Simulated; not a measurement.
# Ca2H2Br2, PBEsol: a self-consistent calculation at fixed positions

Program: an electronic-structure code (development build), plane waves with its own PAW datasets. The cell is a known structure type with other elements put in, then strained and with its atoms displaced. It was generated, and needn't be a real material.

## Input

Lengths are in Å, energies in eV and positions fractional. Keys for the starting density, mixing and convergence are left out.

```yaml
crystal:
  lattice:
    - [4.051936, 0.024201, 0.065005]
    - [0.024201, 3.917276, -0.075727]
    - [0.115813, -0.134916, 6.618974]
  atoms:
    - { symbol: Ca, position: [0.056184, 0.501088, 0.139853] }
    - { symbol: Ca, position: [0.43099, 0.991429, 0.870859] }
    - { symbol: H, position: [0.061454, 0.955687, 0.985695] }
    - { symbol: H, position: [0.501594, 0.550554, 0.978453] }
    - { symbol: Br, position: [0.007067, 0.488837, 0.667231] }
    - { symbol: Br, position: [0.473182, 0.989077, 0.287143] }
kpoints:
  mp_grid: { grid: [5, 5, 3], shift: [0.5, 0.0, 0.0] }
magnetization:
  spin_polarized: false
scf:
  occupations: { method: fermi_dirac }
  lower_state_search: "off"
hamiltonian:
  pseudopotentials: { kind: paw }
  xc: pbesol
basis:
  ecutwfc: 420
```

## Result

- Free energy: -9097.7922 eV per cell, -1516.2987 eV per atom (its zero depends on the PAW datasets)
- Energy extrapolated to zero smearing: -9097.7922 eV per cell
- Valence electrons: 36
- k-points at the start of the run: 38
- Spin: not polarised

Electrons near each atom are the smooth valence density's integral over a sphere (radii in Å: Ca 1.40, H 0.66, Br 1.40). The spheres may overlap, only waves up to 11 Å⁻¹ are summed, and the values aren't ionic charges.

| Atom | Electrons |
|---|---|
| Ca 1 | 8.60 |
| Ca 2 | 8.82 |
| H 3 | 0.76 |
| H 4 | 0.71 |
| Br 5 | 6.11 |
| Br 6 | 6.19 |

Long-wave Fourier components of the smooth valence density, as its integral over the cell times exp(-iG·r), in electrons:

| h k l | d, Å | Re | Im |
|---|---|---|---|
| 0 0 1 | 6.612 | 9.05 | -0.72 |
| 1 0 0 | 4.050 | 0.19 | -6.65 |
| 0 1 0 | 3.915 | 0.02 | 0.95 |
| 1 0 1 | 3.507 | -1.45 | -5.36 |
| 0 1 -1 | 3.429 | 1.12 | -1.78 |
| 1 0 -1 | 3.403 | -1.00 | -1.21 |
| 0 1 1 | 3.311 | 1.44 | 3.57 |
| 0 0 2 | 3.306 | -4.42 | -0.95 |
| 1 1 0 | 2.833 | -13.2 | -1.59 |
| 1 -1 0 | 2.796 | -13.5 | -0.38 |
| 1 -1 1 | 2.625 | -1.19 | 0.12 |
| 1 1 -1 | 2.609 | -5.69 | -1.35 |
| 1 0 2 | 2.605 | 0.65 | -11.4 |
| 1 1 1 | 2.599 | -0.49 | 0.07 |

This state isn't known to be the ground state.
